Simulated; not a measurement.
# CHf, r2SCAN: a self-consistent calculation at fixed positions

Program: an electronic-structure code (development build), plane waves with its own PAW datasets. The cell matches entry 9008641 of the Crystallography Open Database, at 1.121 times its volume per atom.

## Input

Lengths are in Å, energies in eV and positions fractional. Keys for the starting density, mixing and convergence are left out.

```yaml
crystal:
  lattice:
    - [0.0, 2.315206, 2.315206]
    - [2.315206, 0.0, 2.315206]
    - [2.315206, 2.315206, 0.0]
  atoms:
    - { symbol: C, position: [0.0, 0.0, 0.0] }
    - { symbol: Hf, position: [0.5, 0.5, 0.5] }
kpoints:
  mp_grid: { grid: [7, 7, 7], shift: [0.0, 0.0, 0.0] }
magnetization:
  spin_polarized: false
scf:
  occupations: { method: methfessel_paxton, width: 0.1105 }
  lower_state_search: "off"
hamiltonian:
  pseudopotentials: { kind: paw }
  xc: r2scan
basis:
  ecutwfc: 500
```

## Result

- Free energy: -15986.8929 eV per cell, -7993.4465 eV per atom (its zero depends on the PAW datasets)
- Energy extrapolated to zero smearing: -15986.8927 eV per cell
- Valence electrons: 30
- k-points at the start of the run: 20
- Spin: not polarised

Electrons near each atom are the smooth valence density's integral over a sphere (radii in Å: C 1.06, Hf 1.40). The spheres may overlap, only waves up to 11 Å⁻¹ are summed, and the values aren't ionic charges.

| Atom | Electrons |
|---|---|
| C 1 | 3.95 |
| Hf 2 | 24.28 |

Long-wave Fourier components of the smooth valence density, as its integral over the cell times exp(-iG·r), in electrons:

| h k l | d, Å | Re | Im |
|---|---|---|---|
| 0 0 1 | 2.673 | -13.9 | 0.00 |
| 0 1 0 | 2.673 | -13.9 | 0.00 |
| 1 0 0 | 2.673 | -13.9 | 0.00 |
| 1 1 1 | 2.673 | -13.9 | 0.00 |
| 0 1 1 | 2.315 | 15.9 | 0.00 |
| 1 0 1 | 2.315 | 15.9 | 0.00 |
| 1 1 0 | 2.315 | 15.9 | 0.00 |
| 1 2 1 | 1.637 | 9.78 | 0.00 |
| 2 1 1 | 1.637 | 9.78 | 0.00 |
| 0 1 -1 | 1.637 | 9.78 | 0.00 |
| 1 0 -1 | 1.637 | 9.78 | 0.00 |
| 1 1 2 | 1.637 | 9.78 | 0.00 |
| 1 -1 0 | 1.637 | 9.78 | 0.00 |
| 0 1 2 | 1.396 | -6.49 | 0.00 |

This state isn't known to be the ground state.
